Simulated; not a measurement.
# Re4As4Zn2, a composed functional: a self-consistent calculation at fixed positions

Program: an electronic-structure code (development build), plane waves with its own PAW datasets. The cell is a slab in vacuum. It was generated, and needn't be a real material.

## Input

Lengths are in Å, energies in eV and positions fractional. Keys for the starting density, mixing and convergence are left out.

```yaml
crystal:
  lattice:
    - [6.983173, 0.0, 0.0]
    - [3.585231, 6.624129, 0.0]
    - [0.0, 0.0, 20.18872551]
  atoms:
    - { symbol: Re, position: [0.25338, 0.299631, 0.49209949] }
    - { symbol: Re, position: [0.804771, 0.232871, 0.57897293] }
    - { symbol: Re, position: [0.270085, 0.617921, 0.42102707] }
    - { symbol: Re, position: [0.819626, 0.533435, 0.52043938] }
    - { symbol: As, position: [0.558628, 0.753303, 0.43108366] }
    - { symbol: As, position: [0.082935, 0.68642, 0.53119547] }
    - { symbol: As, position: [0.9888, 0.188668, 0.47863374] }
    - { symbol: As, position: [0.54059, 0.105075, 0.57239502] }
    - { symbol: Zn, position: [0.760731, 0.974404, 0.46004195] }
    - { symbol: Zn, position: [0.310165, 0.891576, 0.54681112] }
kpoints:
  mp_grid: { grid: [3, 3, 1], shift: [0.0, 0.0, 0.0] }
magnetization:
  spin_polarized: false
scf:
  occupations: { method: fermi_dirac }
  lower_state_search: "off"
hamiltonian:
  pseudopotentials: { kind: paw }
  xc: { exchange: { pbe: 0.68, rpw86: 0.32 }, correlation: vwn5 }
efield:
  axis: 3
  dipole_correction: true
  amplitude: -0.176
basis:
  ecutwfc: 420
```

## Result

- Free energy: -70248.8418 eV per cell, -7024.8842 eV per atom (its zero depends on the PAW datasets)
- Energy extrapolated to zero smearing: -70248.6075 eV per cell
- Valence electrons: 144
- k-points at the start of the run: 5
- Spin: not polarised

Electrons near each atom are the smooth valence density's integral over a sphere (radii in Å: Re 1.40, As 1.40, Zn 1.40). The spheres may overlap, only waves up to 11 Å⁻¹ are summed, and the values aren't ionic charges.

| Atom | Electrons |
|---|---|
| Re 1 | 13.58 |
| Re 2 | 13.57 |
| Re 3 | 13.26 |
| Re 4 | 13.58 |
| As 5 | 13.98 |
| As 6 | 14.15 |
| As 7 | 14.56 |
| As 8 | 14.19 |
| Zn 9 | 11.04 |
| Zn 10 | 11.01 |

Long-wave Fourier components of the smooth valence density, as its integral over the cell times exp(-iG·r), in electrons:

| h k l | d, Å | Re | Im |
|---|---|---|---|
| 0 0 1 | 20.189 | -134 | 2.92 |
| 0 0 2 | 10.094 | 108 | -5.19 |
| 0 0 3 | 6.730 | -72.7 | 6.42 |
| 0 1 0 | 6.624 | 5.05 | -0.14 |
| 0 1 1 | 6.294 | 8.40 | 6.78 |
| 0 1 -1 | 6.294 | -17.3 | -5.88 |
| 1 1 0 | 6.213 | -1.22 | -0.85 |
| 1 0 0 | 6.141 | 4.13 | 1.39 |
| 1 1 1 | 5.939 | 1.04 | 1.51 |
| 1 1 -1 | 5.939 | 4.20 | 1.19 |
| 1 0 1 | 5.875 | -12.1 | 1.34 |
| 1 0 -1 | 5.875 | 0.20 | -2.94 |
| 0 1 2 | 5.538 | -18.2 | -11.6 |
| 0 1 -2 | 5.538 | 23.7 | 8.78 |

This state isn't known to be the ground state.
